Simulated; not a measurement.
# Mg4Se4, a composed functional: a self-consistent calculation at fixed positions

Program: an electronic-structure code (development build), plane waves with its own PAW datasets. The cell is a known structure type with other elements put in, at an estimated volume, with no exact symmetry. It was generated, and needn't be a real material.

## Input

Lengths are in Å, energies in eV and positions fractional. Keys for the starting density, mixing and convergence are left out.

```yaml
crystal:
  lattice:
    - [-2.74864526, 5.4522835, 2.75932114]
    - [2.61859465, -2.70940506, 5.35511729]
    - [2.73822611, 2.74255325, -0.04324214]
  atoms:
    - { symbol: Mg, position: [0.974984, 0.992527, 0.020849] }
    - { symbol: Mg, position: [0.968491, 0.49442, 0.513175] }
    - { symbol: Mg, position: [0.507284, 0.757381, 0.739596] }
    - { symbol: Mg, position: [0.547242, 0.273104, 0.170366] }
    - { symbol: Se, position: [0.21114, 0.357897, 0.857333] }
    - { symbol: Se, position: [0.203391, 0.867998, 0.370028] }
    - { symbol: Se, position: [0.75183, 0.1504, 0.601179] }
    - { symbol: Se, position: [0.75118, 0.639411, 0.155676] }
kpoints:
  mp_grid: { grid: [3, 3, 5], shift: [0.0, 0.0, 0.0] }
magnetization:
  spin_polarized: false
scf:
  occupations: { method: fermi_dirac }
  lower_state_search: "off"
hamiltonian:
  pseudopotentials: { kind: paw }
  xc:
    exchange: { pbe: { weight: 1.0, kappa: 1.114, mu: 0.1975 } }
    correlation: lda
basis:
  ecutwfc: 420
```

## Result

- Free energy: -29741.4575 eV per cell, -3717.6822 eV per atom (its zero depends on the PAW datasets)
- Energy extrapolated to zero smearing: -29741.4575 eV per cell
- Valence electrons: 104
- k-points at the start of the run: 23
- Spin: not polarised

Electrons near each atom are the smooth valence density's integral over a sphere (radii in Å: Mg 1.40, Se 1.40). The spheres may overlap, only waves up to 11 Å⁻¹ are summed, and the values aren't ionic charges.

| Atom | Electrons |
|---|---|
| Mg 1 | 9.08 |
| Mg 2 | 9.10 |
| Mg 3 | 8.78 |
| Mg 4 | 8.94 |
| Se 5 | 15.21 |
| Se 6 | 15.24 |
| Se 7 | 15.39 |
| Se 8 | 15.37 |

Long-wave Fourier components of the smooth valence density, as its integral over the cell times exp(-iG·r), in electrons:

| h k l | d, Å | Re | Im |
|---|---|---|---|
| 0 1 0 | 6.457 | -1.00 | -1.06 |
| 1 0 0 | 6.341 | 8.24 | 6.98 |
| 1 -1 0 | 4.952 | -0.49 | -1.93 |
| 1 1 0 | 4.191 | 3.25 | -1.88 |
| 0 0 1 | 3.718 | -0.68 | -1.75 |
| 1 0 1 | 3.694 | 1.67 | -3.55 |
| 1 -1 1 | 3.305 | -3.42 | -2.82 |
| 0 1 1 | 3.262 | 7.30 | -3.77 |
| 0 2 0 | 3.228 | -8.83 | 4.39 |
| 0 1 -1 | 3.183 | -17.9 | -0.84 |
| 2 0 0 | 3.171 | -15.7 | -11.0 |
| 1 1 1 | 3.116 | -14.1 | -3.82 |
| 1 -2 0 | 3.091 | -15.4 | -6.38 |
| 2 -1 0 | 3.053 | 2.95 | -3.46 |

This state isn't known to be the ground state.
